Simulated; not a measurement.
# Ho3Au3Sb2, r2SCAN: a self-consistent calculation at fixed positions

Program: an electronic-structure code (development build), plane waves with its own PAW datasets. The cell is a known structure type with other elements put in, at an estimated volume. It was generated, and needn't be a real material.

## Input

Lengths are in Å, energies in eV and positions fractional. Keys for the starting density, mixing and convergence are left out.

```yaml
crystal:
  lattice:
    - [5.833305, 0.0, 0.0]
    - [-2.916652, 5.051794, 0.0]
    - [-2.916652, 1.683931, 6.751246]
  atoms:
    - { symbol: Ho, position: [0.5, 0.5, 0.5] }
    - { symbol: Au, position: [0.5, 0.0, 0.0] }
    - { symbol: Au, position: [0.0, 0.5, 0.0] }
    - { symbol: Au, position: [0.5, 0.5, 0.0] }
    - { symbol: Sb, position: [0.2423, 0.7577, 0.7269] }
    - { symbol: Sb, position: [0.7577, 0.2423, 0.2731] }
    - { symbol: Ho, position: [0.0807, 0.9193, 0.2421] }
    - { symbol: Ho, position: [0.9193, 0.0807, 0.7579] }
kpoints:
  mp_grid: { grid: [4, 4, 3], shift: [0.0, 0.0, 0.0] }
magnetization:
  spin_polarized: false
scf:
  occupations: { method: fermi_dirac, width: 0.0124 }
hamiltonian:
  pseudopotentials: { kind: paw }
  xc: r2scan
basis:
  ecutwfc: 500
```

## Result

- Free energy: -86475.1485 eV per cell, -10809.3936 eV per atom (its zero depends on the PAW datasets)
- Energy extrapolated to zero smearing: -86475.1186 eV per cell
- Valence electrons: 150
- k-points at the start of the run: 26 (the crystal's symmetry wasn't imposed)
- Spin: not polarised

Electrons near each atom are the smooth valence density's integral over a sphere (radii in Å: Ho 1.40, Au 1.40, Sb 1.40). The spheres may overlap, only waves up to 11 Å⁻¹ are summed, and the values aren't ionic charges.

| Atom | Electrons |
|---|---|
| Ho 1 | 18.81 |
| Au 2 | 18.12 |
| Au 3 | 18.12 |
| Au 4 | 18.12 |
| Sb 5 | 13.48 |
| Sb 6 | 13.48 |
| Ho 7 | 18.90 |
| Ho 8 | 18.90 |

Long-wave Fourier components of the smooth valence density, as its integral over the cell times exp(-iG·r), in electrons:

| h k l | d, Å | Re | Im |
|---|---|---|---|
| 0 0 1 | 6.751 | 30.7 | 0.00 |
| 0 1 0 | 4.902 | -1.51 | 0.00 |
| 1 0 0 | 4.902 | -1.51 | 0.00 |
| 1 -1 -1 | 4.902 | -1.51 | 0.00 |
| 0 1 1 | 4.521 | -3.79 | 0.00 |
| 1 0 -1 | 4.521 | -3.78 | 0.00 |
| 1 -1 0 | 4.521 | -3.78 | 0.00 |
| 0 1 -1 | 3.576 | 8.21 | 0.00 |
| 1 0 1 | 3.576 | 8.21 | 0.00 |
| 1 -1 -2 | 3.576 | 8.21 | 0.00 |
| 0 0 2 | 3.376 | 5.71 | 0.00 |
| 0 1 2 | 3.160 | -44.6 | 0.00 |
| 1 -1 1 | 3.160 | -44.6 | 0.00 |
| 1 0 -2 | 3.160 | -44.6 | 0.00 |

This state isn't known to be the ground state.
